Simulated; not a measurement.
# RbRh2As2, a composed functional: a self-consistent calculation at fixed positions

Program: an electronic-structure code (development build), plane waves with its own PAW datasets. The cell is a known structure type with other elements put in, then strained and with its atoms displaced. It was generated, and needn't be a real material.

## Input

Lengths are in Å, energies in eV and positions fractional. Keys for the starting density, mixing and convergence are left out.

```yaml
crystal:
  lattice:
    - [0.060344, 3.938061, -0.046385]
    - [3.91041, 0.060344, -0.075438]
    - [2.111489, 2.076746, -6.918605]
  atoms:
    - { symbol: Rb, position: [0.064013, 0.045273, 0.973677] }
    - { symbol: Rh, position: [0.704121, 0.287611, 0.527852] }
    - { symbol: Rh, position: [0.282277, 0.757409, 0.461155] }
    - { symbol: As, position: [0.42167, 0.418098, 0.304743] }
    - { symbol: As, position: [0.561142, 0.679789, 0.757887] }
kpoints:
  mp_grid: { grid: [5, 5, 3], shift: [0.0, 0.5, 0.0] }
magnetization:
  spin_polarized: false
scf:
  occupations: { method: cold, width: 0.0114 }
  lower_state_search: "off"
hamiltonian:
  pseudopotentials: { kind: paw }
  xc:
    exchange: { pbe: { weight: 1.0, kappa: 1.14, mu: 0.2045 } }
    correlation: lyp
basis:
  ecutwfc: 420
```

## Result

- Free energy: -25749.8872 eV per cell, -5149.9774 eV per atom (its zero depends on the PAW datasets)
- Energy extrapolated to zero smearing: -25749.8872 eV per cell
- Valence electrons: 73
- k-points at the start of the run: 38
- Spin: not polarised

Electrons near each atom are the smooth valence density's integral over a sphere (radii in Å: Rb 1.40, Rh 1.40, As 1.40). The spheres may overlap, only waves up to 11 Å⁻¹ are summed, and the values aren't ionic charges.

| Atom | Electrons |
|---|---|
| Rb 1 | 7.58 |
| Rh 2 | 16.55 |
| Rh 3 | 16.78 |
| As 4 | 15.14 |
| As 5 | 14.16 |

Long-wave Fourier components of the smooth valence density, as its integral over the cell times exp(-iG·r), in electrons:

| h k l | d, Å | Re | Im |
|---|---|---|---|
| 0 0 1 | 6.853 | -26.8 | 1.01 |
| 1 0 1 | 3.805 | -0.39 | -0.27 |
| 0 1 1 | 3.795 | 0.30 | 5.43 |
| 1 0 0 | 3.761 | -21.9 | -3.47 |
| 0 1 0 | 3.721 | -12.1 | 3.58 |
| 0 0 2 | 3.426 | 6.74 | 11.1 |
| 0 1 2 | 3.025 | 6.80 | -10.3 |
| 1 0 2 | 3.015 | 26.7 | -6.53 |
| 1 0 -1 | 2.950 | 23.3 | 0.62 |
| 0 1 -1 | 2.916 | 17.4 | -3.08 |
| 1 1 1 | 2.816 | -1.31 | -8.21 |
| 1 -1 0 | 2.732 | 1.76 | 2.42 |
| 1 1 2 | 2.644 | 13.3 | 4.63 |
| 1 1 0 | 2.566 | 26.2 | -5.19 |

This state isn't known to be the ground state.
